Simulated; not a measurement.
# Bi4K2Be4, r2SCAN: a self-consistent calculation at fixed positions

Program: an electronic-structure code (development build), plane waves with its own PAW datasets. The cell is a known structure type with other elements put in, at an estimated volume, with no exact symmetry. It was generated, and needn't be a real material.

## Input

Lengths are in Å, energies in eV and positions fractional. Keys for the starting density, mixing and convergence are left out.

```yaml
crystal:
  lattice:
    - [4.6443232, -0.08210745, 0.06703218]
    - [-0.08210745, 4.7034772, -0.13857897]
    - [0.16541175, -0.34196467, 11.55561549]
  atoms:
    - { symbol: Bi, position: [0.168819, 0.252821, 0.358271] }
    - { symbol: Bi, position: [0.815504, 0.754565, 0.65345] }
    - { symbol: K, position: [0.241086, 0.200005, 0.74418] }
    - { symbol: K, position: [0.762797, 0.730489, 0.238712] }
    - { symbol: Be, position: [0.280719, 0.234699, 0.117485] }
    - { symbol: Be, position: [0.684443, 0.728585, 0.886258] }
    - { symbol: Bi, position: [0.743387, 0.229339, 0.018941] }
    - { symbol: Bi, position: [0.274093, 0.829691, 0.984257] }
    - { symbol: Be, position: [0.740525, 0.229526, 0.491718] }
    - { symbol: Be, position: [0.279169, 0.765228, 0.484226] }
kpoints:
  mp_grid: { grid: [4, 4, 2], shift: [0.0, 0.5, 0.0] }
magnetization:
  spin_polarized: false
scf:
  occupations: { method: fermi_dirac }
  lower_state_search: "off"
hamiltonian:
  pseudopotentials: { kind: paw }
  xc: r2scan
basis:
  ecutwfc: 500
```

## Result

- Free energy: -53098.4529 eV per cell, -5309.8453 eV per atom (its zero depends on the PAW datasets)
- Energy extrapolated to zero smearing: -53098.4125 eV per cell
- Valence electrons: 86
- k-points at the start of the run: 16
- Spin: not polarised

Electrons near each atom are the smooth valence density's integral over a sphere (radii in Å: Bi 1.40, K 1.40, Be 1.31). The spheres may overlap, only waves up to 11 Å⁻¹ are summed, and the values aren't ionic charges.

| Atom | Electrons |
|---|---|
| Bi 1 | 12.97 |
| Bi 2 | 12.91 |
| K 3 | 7.89 |
| K 4 | 7.87 |
| Be 5 | 1.78 |
| Be 6 | 1.75 |
| Bi 7 | 13.04 |
| Bi 8 | 13.14 |
| Be 9 | 1.32 |
| Be 10 | 1.25 |

Long-wave Fourier components of the smooth valence density, as its integral over the cell times exp(-iG·r), in electrons:

| h k l | d, Å | Re | Im |
|---|---|---|---|
| 0 0 1 | 11.537 | 10.6 | 0.08 |
| 0 0 2 | 5.769 | 5.64 | -1.23 |
| 0 1 0 | 4.695 | 8.43 | -1.02 |
| 1 0 0 | 4.641 | 7.75 | 0.54 |
| 0 1 -1 | 4.440 | 14.5 | -3.29 |
| 1 0 1 | 4.347 | -9.71 | 0.03 |
| 1 0 -1 | 4.266 | -6.42 | 1.89 |
| 0 1 1 | 4.263 | -2.10 | 3.49 |
| 0 0 3 | 3.846 | 34.1 | -3.04 |
| 0 1 -2 | 3.750 | -8.64 | -2.54 |
| 1 0 2 | 3.665 | 14.3 | -0.69 |
| 1 0 -2 | 3.569 | -24.1 | -1.69 |
| 0 1 2 | 3.542 | 17.4 | -2.39 |
| 1 -1 0 | 3.358 | 9.47 | -3.53 |

This state isn't known to be the ground state.
